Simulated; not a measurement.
# CuO6GaBa2, PBE +U: a self-consistent calculation at fixed positions

Program: an electronic-structure code (development build), plane waves with its own PAW datasets. The cell is a known structure type with other elements put in, then strained and with its atoms displaced. It was generated, and needn't be a real material.

## Input

Lengths are in Å, energies in eV and positions fractional. Keys for the starting density, mixing and convergence are left out.

```yaml
crystal:
  lattice:
    - [-0.007857, 5.466892, -0.03578]
    - [5.473395, -0.007857, -0.027467]
    - [2.754001, 2.757175, -4.25298]
  atoms:
    - { symbol: Cu, position: [0.988169, 0.008998, 0.976251], spin: 1.0 }
    - { symbol: O, position: [0.262386, 0.26846, 0.985612] }
    - { symbol: O, position: [0.250833, 0.742461, 0.005739] }
    - { symbol: O, position: [0.770669, 0.738219, 0.023506] }
    - { symbol: O, position: [0.734242, 0.228818, 0.038237] }
    - { symbol: Ga, position: [0.535591, 0.489787, 0.989496] }
    - { symbol: O, position: [0.24326, 0.256483, 0.437667] }
    - { symbol: O, position: [0.692547, 0.749545, 0.565197] }
    - { symbol: Ba, position: [0.768849, 0.240725, 0.525292] }
    - { symbol: Ba, position: [0.176367, 0.679662, 0.564305] }
kpoints:
  mp_grid: { grid: [4, 4, 4], shift: [0.5, 0.0, 0.5] }
magnetization:
  spin_polarized: true
scf:
  occupations: { method: fermi_dirac, width: 0.0911 }
hamiltonian:
  pseudopotentials: { kind: paw }
  xc: pbe
  hubbard:
    sites: [{ species: Cu, l: d, u_eff: 1.98 }]
    projectors: all-electron-ortho-atomic
basis:
  ecutwfc: 420
```

## Result

- Free energy: -25709.8567 eV per cell, -2570.9857 eV per atom (its zero depends on the PAW datasets)
- Energy extrapolated to zero smearing: -25709.7737 eV per cell
- Valence electrons: 88
- k-points at the start of the run: 32
- Spin: collinear
- Total spin moment of the cell: about 1.9 μB

Electrons near each atom are the smooth valence density's integral over a sphere (radii in Å: Cu 1.40, O 0.95, Ga 1.40, Ba 1.40). The spheres may overlap, only waves up to 11 Å⁻¹ are summed, and the values aren't ionic charges. The spin moments are the program's own, from other spheres that don't overlap.

| Atom | Electrons | Spin moment, μB |
|---|---|---|
| Cu 1 | 19.43 | 0.05 |
| O 2 | 5.56 | 0.39 |
| O 3 | 5.50 | 0.47 |
| O 4 | 5.70 | 0.12 |
| O 5 | 5.73 | 0.06 |
| Ga 6 | 13.56 | 0.00 |
| O 7 | 5.61 | 0.29 |
| O 8 | 5.61 | 0.33 |
| Ba 9 | 7.48 | 0.01 |
| Ba 10 | 7.49 | 0.01 |

Eigenvalues of the Hubbard occupation matrices (spin up; spin down):

- Cu 1 3d: 0.68 0.97 0.99 0.99 1.00; 0.75 0.91 0.98 0.98 0.99

Long-wave Fourier components of the smooth valence density, as its integral over the cell times exp(-iG·r), in electrons:

| h k l | d, Å | Re | Im |
|---|---|---|---|
| 1 0 1 | 4.616 | 3.11 | 4.89 |
| 0 1 1 | 4.614 | 2.36 | 0.21 |
| 0 1 0 | 4.572 | 2.84 | -2.17 |
| 1 0 0 | 4.561 | 7.52 | 3.88 |
| 0 0 1 | 4.221 | 26.7 | 4.54 |
| 1 -1 0 | 3.873 | 24.9 | 1.81 |
| 1 1 1 | 3.862 | 26.1 | 3.63 |
| 1 1 2 | 2.873 | 21.4 | 2.47 |
| 1 -1 1 | 2.857 | 19.6 | -1.37 |
| 1 -1 -1 | 2.851 | 20.9 | -5.09 |
| 1 1 0 | 2.826 | 19.1 | 1.76 |
| 0 2 1 | 2.737 | 18.7 | 3.22 |
| 2 0 1 | 2.733 | 17.5 | 6.73 |
| 1 0 2 | 2.515 | 12.1 | 5.76 |

This state isn't known to be the ground state.
